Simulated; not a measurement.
# I2Tm2O2, PBE: a self-consistent calculation at fixed positions

Program: an electronic-structure code (development build), plane waves with its own PAW datasets. The cell matches entry 2310429 of the Crystallography Open Database, at 1.036 times its volume per atom.

## Input

Lengths are in Å, energies in eV and positions fractional. Keys for the starting density, mixing and convergence are left out.

```yaml
crystal:
  lattice:
    - [3.932563, 0.0, 0.0]
    - [0.0, 3.932563, 0.0]
    - [0.0, 0.0, 9.273444]
  atoms:
    - { symbol: I, position: [0.0, 0.5, 0.68] }
    - { symbol: I, position: [0.5, 0.0, 0.32] }
    - { symbol: Tm, position: [0.0, 0.5, 0.125] }
    - { symbol: Tm, position: [0.5, 0.0, 0.875] }
    - { symbol: O, position: [0.0, 0.0, 0.0] }
    - { symbol: O, position: [0.5, 0.5, 0.0] }
kpoints:
  mp_grid: { grid: [5, 5, 2], shift: [0.0, 0.0, 0.5] }
magnetization:
  spin_polarized: false
scf:
  occupations: { method: fermi_dirac }
  lower_state_search: "off"
hamiltonian:
  pseudopotentials: { kind: paw }
  xc: pbe
basis:
  ecutwfc: 420
```

## Result

- Free energy: -41992.0247 eV per cell, -6998.6708 eV per atom (its zero depends on the PAW datasets)
- Energy extrapolated to zero smearing: -41991.5832 eV per cell
- Valence electrons: 92
- k-points at the start of the run: 6
- Spin: not polarised

Electrons near each atom are the smooth valence density's integral over a sphere (radii in Å: I 1.40, Tm 1.40, O 0.95). The spheres may overlap, only waves up to 11 Å⁻¹ are summed, and the values aren't ionic charges.

| Atom | Electrons |
|---|---|
| I 1 | 15.11 |
| I 2 | 15.11 |
| Tm 3 | 20.87 |
| Tm 4 | 20.87 |
| O 5 | 5.66 |
| O 6 | 5.66 |

Long-wave Fourier components of the smooth valence density, as its integral over the cell times exp(-iG·r), in electrons:

| h k l | d, Å | Re | Im |
|---|---|---|---|
| 0 0 1 | 9.273 | 28.9 | 0.00 |
| 0 0 2 | 4.637 | -6.12 | 0.00 |
| 0 1 1 | 3.620 | 0.00 | 3.17 |
| 0 1 -1 | 3.620 | 0.00 | -3.17 |
| 1 0 1 | 3.620 | 0.00 | -3.17 |
| 1 0 -1 | 3.620 | 0.00 | 3.17 |
| 0 0 3 | 3.091 | 6.62 | 0.00 |
| 0 1 2 | 2.999 | 0.00 | 47.0 |
| 0 1 -2 | 2.999 | 0.00 | -47.0 |
| 1 0 2 | 2.999 | 0.00 | -47.0 |
| 1 0 -2 | 2.999 | 0.00 | 47.0 |
| 1 1 0 | 2.781 | -40.2 | 0.00 |
| 1 -1 0 | 2.781 | -40.2 | 0.00 |
| 1 1 1 | 2.664 | -4.62 | 0.00 |

This state isn't known to be the ground state.
